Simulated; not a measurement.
# K2V2Se8Cl4, PBE +U: a self-consistent calculation at fixed positions

Program: an electronic-structure code (development build), plane waves with its own PAW datasets. The cell is a known structure type with other elements put in, at an estimated volume. It was generated, and needn't be a real material.

## Input

Lengths are in Å, energies in eV and positions fractional. Keys for the starting density, mixing and convergence are left out.

```yaml
crystal:
  lattice:
    - [-7.798615, 0.0, 0.0]
    - [0.0, 0.0, 5.735653]
    - [0.0, 9.582425, 2.867827]
  atoms:
    - { symbol: K, position: [0.75, 0.4585, 0.362] }
    - { symbol: K, position: [0.25, 0.8205, 0.638] }
    - { symbol: V, position: [0.75, 0.9982, 0.77926], spin: 2.0 }
    - { symbol: V, position: [0.25, 0.77746, 0.22074], spin: -2.0 }
    - { symbol: Se, position: [0.75, 0.64814, 0.99196] }
    - { symbol: Se, position: [0.25, 0.6401, 0.00804] }
    - { symbol: Cl, position: [0.75, 0.47267, 0.78263] }
    - { symbol: Cl, position: [0.25, 0.2553, 0.21737] }
    - { symbol: Se, position: [0.00575, 0.24472, 0.782] }
    - { symbol: Se, position: [0.99425, 0.02672, 0.218] }
    - { symbol: Se, position: [0.49425, 0.24472, 0.782] }
    - { symbol: Se, position: [0.50575, 0.02672, 0.218] }
    - { symbol: Cl, position: [0.0, 0.91155, 0.0] }
    - { symbol: Cl, position: [0.5, 0.91155, 0.0] }
    - { symbol: Se, position: [0.75, 0.85879, 0.57522] }
    - { symbol: Se, position: [0.25, 0.43401, 0.42478] }
kpoints:
  mp_grid: { grid: [3, 4, 2], shift: [0.5, 0.5, 0.0] }
magnetization:
  spin_polarized: true
scf:
  occupations: { method: fermi_dirac }
hamiltonian:
  pseudopotentials: { kind: paw }
  xc: pbe
  hubbard:
    sites: [{ species: V, l: d, u_eff: 1.29 }]
    projectors: all-electron-ortho-atomic
basis:
  ecutwfc: 420
```

## Result

- Free energy: -56962.5483 eV per cell, -3560.1593 eV per atom (its zero depends on the PAW datasets)
- Energy extrapolated to zero smearing: -56962.2869 eV per cell
- Valence electrons: 200
- k-points at the start of the run: 8
- Spin: collinear
- Total spin moment of the cell: about 0.0 μB

Electrons near each atom are the smooth valence density's integral over a sphere (radii in Å: K 1.40, V 1.40, Se 1.40, Cl 1.28). The spheres may overlap, only waves up to 11 Å⁻¹ are summed, and the values aren't ionic charges. The spin moments are the program's own, from other spheres that don't overlap.

| Atom | Electrons | Spin moment, μB |
|---|---|---|
| K 1 | 7.79 | 0.00 |
| K 2 | 7.80 | 0.00 |
| V 3 | 12.23 | 1.69 |
| V 4 | 12.23 | -1.69 |
| Se 5 | 14.98 | 0.00 |
| Se 6 | 14.98 | 0.00 |
| Cl 7 | 6.29 | -0.06 |
| Cl 8 | 6.29 | 0.05 |
| Se 9 | 14.99 | -0.03 |
| Se 10 | 14.99 | 0.02 |
| Se 11 | 14.99 | -0.03 |
| Se 12 | 14.99 | 0.02 |
| Cl 13 | 6.29 | 0.00 |
| Cl 14 | 6.29 | 0.00 |
| Se 15 | 14.95 | -0.13 |
| Se 16 | 14.95 | 0.13 |

Long-wave Fourier components of the smooth valence density, as its integral over the cell times exp(-iG·r), in electrons:

| h k l | d, Å | Re | Im |
|---|---|---|---|
| 0 0 1 | 9.582 | 24.8 | 0.00 |
| 1 0 1 | 6.049 | -34.9 | 0.00 |
| 1 0 -1 | 6.049 | 34.9 | 0.00 |
| 0 1 1 | 5.495 | 20.2 | 9.56 |
| 0 1 0 | 5.495 | 20.2 | 9.56 |
| 0 0 2 | 4.791 | -27.9 | 0.00 |
| 1 1 1 | 4.492 | 3.34 | -16.7 |
| 1 -1 -1 | 4.492 | -3.34 | -16.7 |
| 1 1 0 | 4.492 | -3.34 | 16.7 |
| 1 -1 0 | 4.492 | 3.34 | 16.7 |
| 0 1 2 | 4.268 | -10.2 | 17.5 |
| 0 1 -1 | 4.268 | -10.2 | 17.5 |
| 1 0 2 | 4.082 | -4.26 | 0.00 |
| 1 0 -2 | 4.082 | 4.26 | 0.00 |

This state isn't known to be the ground state.
